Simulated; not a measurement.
# Sc4Co6Si2, r2SCAN: a self-consistent calculation at fixed positions

Program: an electronic-structure code (development build), plane waves with its own PAW datasets. The cell is disordered. It was generated, and needn't be a real material.

## Input

Lengths are in Å, energies in eV and positions fractional. Keys for the starting density, mixing and convergence are left out.

```yaml
crystal:
  lattice:
    - [5.466521, 0.559375, 0.420241]
    - [0.64636, 5.896052, 1.193822]
    - [0.858422, 0.341838, 5.583169]
  atoms:
    - { symbol: Sc, position: [0.382927, 0.443689, 0.552837] }
    - { symbol: Sc, position: [0.763781, 0.749206, 0.175754] }
    - { symbol: Sc, position: [0.133802, 0.275215, 0.27852] }
    - { symbol: Sc, position: [0.365154, 0.013254, 0.931287] }
    - { symbol: Co, position: [0.15877, 0.703968, 0.848814] }
    - { symbol: Co, position: [0.564628, 0.764813, 0.62479] }
    - { symbol: Co, position: [0.472871, 0.529015, 0.07425] }
    - { symbol: Co, position: [0.92058, 0.135588, 0.732346] }
    - { symbol: Co, position: [0.024879, 0.871644, 0.475748] }
    - { symbol: Co, position: [0.598123, 0.114902, 0.340648] }
    - { symbol: Si, position: [0.920732, 0.524392, 0.56193] }
    - { symbol: Si, position: [0.87687, 0.400167, 0.951555] }
kpoints:
  mp_grid: { grid: [4, 3, 4], shift: [0.5, 0.0, 0.0] }
magnetization:
  spin_polarized: false
scf:
  occupations: { method: gaussian, width: 0.0534 }
  lower_state_search: "off"
hamiltonian:
  pseudopotentials: { kind: paw }
  xc: r2scan
basis:
  ecutwfc: 500
```

## Result

- Free energy: -40624.9183 eV per cell, -3385.4099 eV per atom (its zero depends on the PAW datasets)
- Energy extrapolated to zero smearing: -40624.9089 eV per cell
- Valence electrons: 154
- k-points at the start of the run: 24
- Spin: not polarised

Electrons near each atom are the smooth valence density's integral over a sphere (radii in Å: Sc 1.40, Co 1.39, Si 1.40). The spheres may overlap, only waves up to 11 Å⁻¹ are summed, and the values aren't ionic charges.

| Atom | Electrons |
|---|---|
| Sc 1 | 9.92 |
| Sc 2 | 9.98 |
| Sc 3 | 10.11 |
| Sc 4 | 9.67 |
| Co 5 | 17.06 |
| Co 6 | 17.11 |
| Co 7 | 17.06 |
| Co 8 | 16.93 |
| Co 9 | 16.91 |
| Co 10 | 16.72 |
| Si 11 | 4.42 |
| Si 12 | 4.09 |

Long-wave Fourier components of the smooth valence density, as its integral over the cell times exp(-iG·r), in electrons:

| h k l | d, Å | Re | Im |
|---|---|---|---|
| 0 1 0 | 5.743 | 8.18 | 17.4 |
| 0 0 1 | 5.357 | -11.3 | 8.00 |
| 1 0 0 | 5.285 | -6.22 | -2.85 |
| 0 1 1 | 4.464 | -33.5 | 5.61 |
| 1 1 0 | 4.262 | 19.6 | 10.9 |
| 1 0 1 | 4.164 | 1.17 | 3.46 |
| 1 1 1 | 4.018 | 18.0 | 10.1 |
| 1 -1 0 | 3.599 | 12.3 | 15.3 |
| 0 1 -1 | 3.532 | -3.37 | -1.97 |
| 1 0 -1 | 3.458 | -15.9 | -25.4 |
| 1 -1 -1 | 3.015 | 5.70 | 5.59 |
| 1 -1 1 | 2.961 | -19.6 | -14.6 |
| 1 1 -1 | 2.913 | -10.4 | -27.9 |
| 0 2 0 | 2.872 | -11.6 | -15.7 |

This state isn't known to be the ground state.
